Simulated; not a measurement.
# CrF3Rb, r2SCAN: a self-consistent calculation at fixed positions

Program: an electronic-structure code (development build), plane waves with its own PAW datasets. The cell is a known structure type with other elements put in, at an estimated volume. It was generated, and needn't be a real material.

## Input

Lengths are in Å, energies in eV and positions fractional. Keys for the starting density, mixing and convergence are left out.

```yaml
crystal:
  lattice:
    - [4.2799068, 0.0, 0.0]
    - [0.0, 4.2799068, 0.0]
    - [0.0, 0.0, 4.2799068]
  atoms:
    - { symbol: Cr, position: [0.0, 0.0, 0.0], spin: 4.0 }
    - { symbol: F, position: [0.5, 0.0, 0.0] }
    - { symbol: F, position: [0.0, 0.5, 0.0] }
    - { symbol: F, position: [0.0, 0.0, 0.5] }
    - { symbol: Rb, position: [0.5, 0.5, 0.5] }
kpoints:
  mp_grid: { grid: [4, 4, 4], shift: [0.5, 0.5, 0.5] }
magnetization:
  spin_polarized: true
scf:
  occupations: { method: fermi_dirac }
hamiltonian:
  pseudopotentials: { kind: paw }
  xc: r2scan
basis:
  ecutwfc: 500
```

## Result

- Free energy: -9095.5283 eV per cell, -1819.1057 eV per atom (its zero depends on the PAW datasets)
- Energy extrapolated to zero smearing: -9095.5125 eV per cell
- Valence electrons: 44
- k-points at the start of the run: 4
- Spin: collinear
- Total spin moment of the cell: about 4.0 μB

Electrons near each atom are the smooth valence density's integral over a sphere (radii in Å: Cr 1.40, F 0.96, Rb 1.40). The spheres may overlap, only waves up to 11 Å⁻¹ are summed, and the values aren't ionic charges. The spin moments are the program's own, from other spheres that don't overlap.

| Atom | Electrons | Spin moment, μB |
|---|---|---|
| Cr 1 | 13.06 | 3.33 |
| F 2 | 6.73 | 0.02 |
| F 3 | 6.73 | 0.02 |
| F 4 | 6.73 | 0.02 |
| Rb 5 | 7.47 | 0.00 |

Long-wave Fourier components of the smooth valence density, as the integral over the cell of the density times exp(-iG·r), in electrons:

| h k l | d, Å | Re | Im |
|---|---|---|---|
| 0 0 1 | 4.280 | 11.5 | 0.00 |
| 0 1 0 | 4.280 | 11.5 | 0.00 |
| 1 0 0 | 4.280 | 11.5 | 0.00 |
| 0 1 1 | 3.026 | 8.06 | 0.00 |
| 0 1 -1 | 3.026 | 8.06 | 0.00 |
| 1 0 1 | 3.026 | 8.06 | 0.00 |
| 1 0 -1 | 3.026 | 8.06 | 0.00 |
| 1 1 0 | 3.026 | 8.06 | 0.00 |
| 1 -1 0 | 3.026 | 8.06 | 0.00 |
| 1 1 1 | 2.471 | -9.50 | 0.00 |
| 1 1 -1 | 2.471 | -9.50 | 0.00 |
| 1 -1 1 | 2.471 | -9.50 | 0.00 |
| 1 -1 -1 | 2.471 | -9.50 | 0.00 |
| 0 0 2 | 2.140 | 22.4 | 0.00 |

This state isn't known to be the ground state.
